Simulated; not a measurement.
# Sr2RhO4, revPBE +U with spin-orbit coupling: a self-consistent calculation at fixed positions

Program: an electronic-structure code (development build), plane waves with its own PAW datasets. The cell is a known structure type with other elements put in, at an estimated volume. It was generated, and needn't be a real material.

## Input

Lengths are in Å, energies in eV and positions fractional. Keys for the starting density, mixing and convergence are left out.

```yaml
crystal:
  lattice:
    - [0.0, 3.816456, 0.0]
    - [3.816456, 0.0, 0.0]
    - [1.908228, 1.908228, -6.261512]
  atoms:
    - { symbol: Sr, position: [0.3538, 0.3538, 0.2924] }
    - { symbol: Sr, position: [0.6462, 0.6462, 0.7076] }
    - { symbol: Rh, position: [0.0, 0.0, 0.0], spin: 1, spin_axis: [0.27987, 0.27987, -0.91834] }
    - { symbol: O, position: [0.5, 0.0, 0.0] }
    - { symbol: O, position: [0.0, 0.5, 0.0] }
    - { symbol: O, position: [0.163, 0.163, 0.674] }
    - { symbol: O, position: [0.837, 0.837, 0.326] }
kpoints:
  mp_grid: { grid: [5, 5, 3], shift: [0.0, 0.0, 0.0] }
magnetization:
  noncollinear: true
  spin_orbit: true
scf:
  occupations: { method: fermi_dirac }
hamiltonian:
  pseudopotentials: { kind: paw_fr }
  xc: revpbe
  hubbard:
    projectors: all-electron-ortho-atomic
    sites: [{ species: Rh, l: d, u_eff: 2.94 }]
basis:
  ecutwfc: 420
```

## Result

- Free energy: -15785.2701 eV per cell, -2255.0386 eV per atom (its zero depends on the PAW datasets)
- Energy extrapolated to zero smearing: -15785.2293 eV per cell
- Valence electrons: 61
- k-points at the start of the run: 24
- Spin: spinor wavefunctions
- Total spin moment of the cell: about (0.7, 0.7, 0.0) μB

Electrons near each atom are the smooth valence density's integral over a sphere (radii in Å: Sr 1.40, Rh 1.40, O 0.95). The spheres may overlap, only waves up to 11 Å⁻¹ are summed, and the values aren't ionic charges. The spin moments are the program's own, under a smooth weight round each atom that overlaps its neighbours', so an atom can show some of a neighbour's spin and they needn't add up to the total.

| Atom | Electrons | Spin moment (x, y, z), μB |
|---|---|---|
| Sr 1 | 8.14 | 0.00, 0.00, 0.00 |
| Sr 2 | 8.14 | 0.00, 0.00, 0.00 |
| Rh 3 | 17.25 | 0.35, 0.35, -0.01 |
| O 4 | 5.80 | 0.17, 0.18, -0.01 |
| O 5 | 5.80 | 0.18, 0.17, -0.01 |
| O 6 | 5.65 | 0.02, 0.02, 0.00 |
| O 7 | 5.65 | 0.02, 0.02, 0.00 |

Eigenvalues of the Hubbard occupation matrices (spin and orbital together):

- Rh 3 4d: 0.42 0.44 0.48 0.50 0.73 0.89 0.90 0.99 0.99 0.99

Long-wave Fourier components of the smooth valence density, as its integral over the cell times exp(-iG·r), in electrons:

| h k l | d, Å | Re | Im |
|---|---|---|---|
| 0 0 1 | 6.261 | 16.8 | 0.00 |
| 0 1 0 | 3.651 | 10.3 | 0.00 |
| 0 1 1 | 3.651 | 10.3 | 0.00 |
| 1 0 0 | 3.651 | 10.3 | 0.00 |
| 1 0 1 | 3.651 | 10.3 | 0.00 |
| 0 0 2 | 3.131 | 6.13 | 0.00 |
| 0 1 2 | 2.817 | 9.23 | 0.00 |
| 0 1 -1 | 2.817 | 9.23 | 0.00 |
| 1 0 2 | 2.817 | 9.23 | 0.00 |
| 1 0 -1 | 2.817 | 9.23 | 0.00 |
| 1 1 1 | 2.699 | 17.8 | 0.00 |
| 1 -1 0 | 2.699 | 17.8 | 0.00 |
| 1 1 0 | 2.478 | -4.48 | 0.00 |
| 1 1 2 | 2.478 | -4.48 | 0.00 |

This state isn't known to be the ground state.
